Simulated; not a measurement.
# Mn2Si2Np, PBE: a self-consistent calculation at fixed positions

Program: an electronic-structure code (development build), plane waves with its own PAW datasets. The cell matches entry 1538024 of the Crystallography Open Database, at 1.033 times its volume per atom.

## Input

Lengths are in Å, energies in eV and positions fractional. Keys for the starting density, mixing and convergence are left out.

```yaml
crystal:
  lattice:
    - [0.0, 3.937305, 0.0]
    - [3.937305, 0.0, 0.0]
    - [1.968653, 1.968653, -4.820798]
  atoms:
    - { symbol: Mn, position: [0.75, 0.25, 0.5] }
    - { symbol: Mn, position: [0.25, 0.75, 0.5] }
    - { symbol: Si, position: [0.375, 0.375, 0.25] }
    - { symbol: Si, position: [0.625, 0.625, 0.75] }
    - { symbol: Np, position: [0.0, 0.0, 0.0] }
kpoints:
  mp_grid: { grid: [5, 5, 4], shift: [0.5, 0.5, 0.0] }
magnetization:
  spin_polarized: false
scf:
  occupations: { method: fermi_dirac }
  lower_state_search: "off"
hamiltonian:
  pseudopotentials: { kind: paw }
  xc: pbe
basis:
  ecutwfc: 420
```

## Result

- Free energy: -23635.0659 eV per cell, -4727.0132 eV per atom (its zero depends on the PAW datasets)
- Energy extrapolated to zero smearing: -23634.8811 eV per cell
- Valence electrons: 53
- k-points at the start of the run: 33
- Spin: not polarised

Electrons near each atom are the smooth valence density's integral over a sphere (radii in Å: Mn 1.40, Si 1.40, Np 1.40). The spheres may overlap, only waves up to 11 Å⁻¹ are summed, and the values aren't ionic charges.

| Atom | Electrons |
|---|---|
| Mn 1 | 15.07 |
| Mn 2 | 15.07 |
| Si 3 | 4.03 |
| Si 4 | 4.03 |
| Np 5 | 12.05 |

Long-wave Fourier components of the smooth valence density, as the integral over the cell of the density times exp(-iG·r), in electrons:

| h k l | d, Å | Re | Im |
|---|---|---|---|
| 0 0 1 | 4.821 | -15.3 | 0.00 |
| 0 1 0 | 3.645 | 5.84 | 0.00 |
| 0 1 1 | 3.645 | 5.84 | 0.00 |
| 1 0 0 | 3.645 | 5.84 | 0.00 |
| 1 0 1 | 3.645 | 5.84 | 0.00 |
| 1 1 1 | 2.784 | -12.4 | 0.00 |
| 1 -1 0 | 2.784 | -12.4 | 0.00 |
| 0 1 2 | 2.490 | 5.46 | 0.00 |
| 0 1 -1 | 2.490 | 5.46 | 0.00 |
| 1 0 2 | 2.490 | 5.46 | 0.00 |
| 1 0 -1 | 2.490 | 5.46 | 0.00 |
| 1 1 0 | 2.411 | 22.1 | 0.00 |
| 1 1 2 | 2.411 | 22.1 | 0.00 |
| 1 -1 1 | 2.411 | 22.1 | 0.00 |

This state isn't known to be the ground state. Spin polarisation was switched off, and a magnetic state may lie much lower.
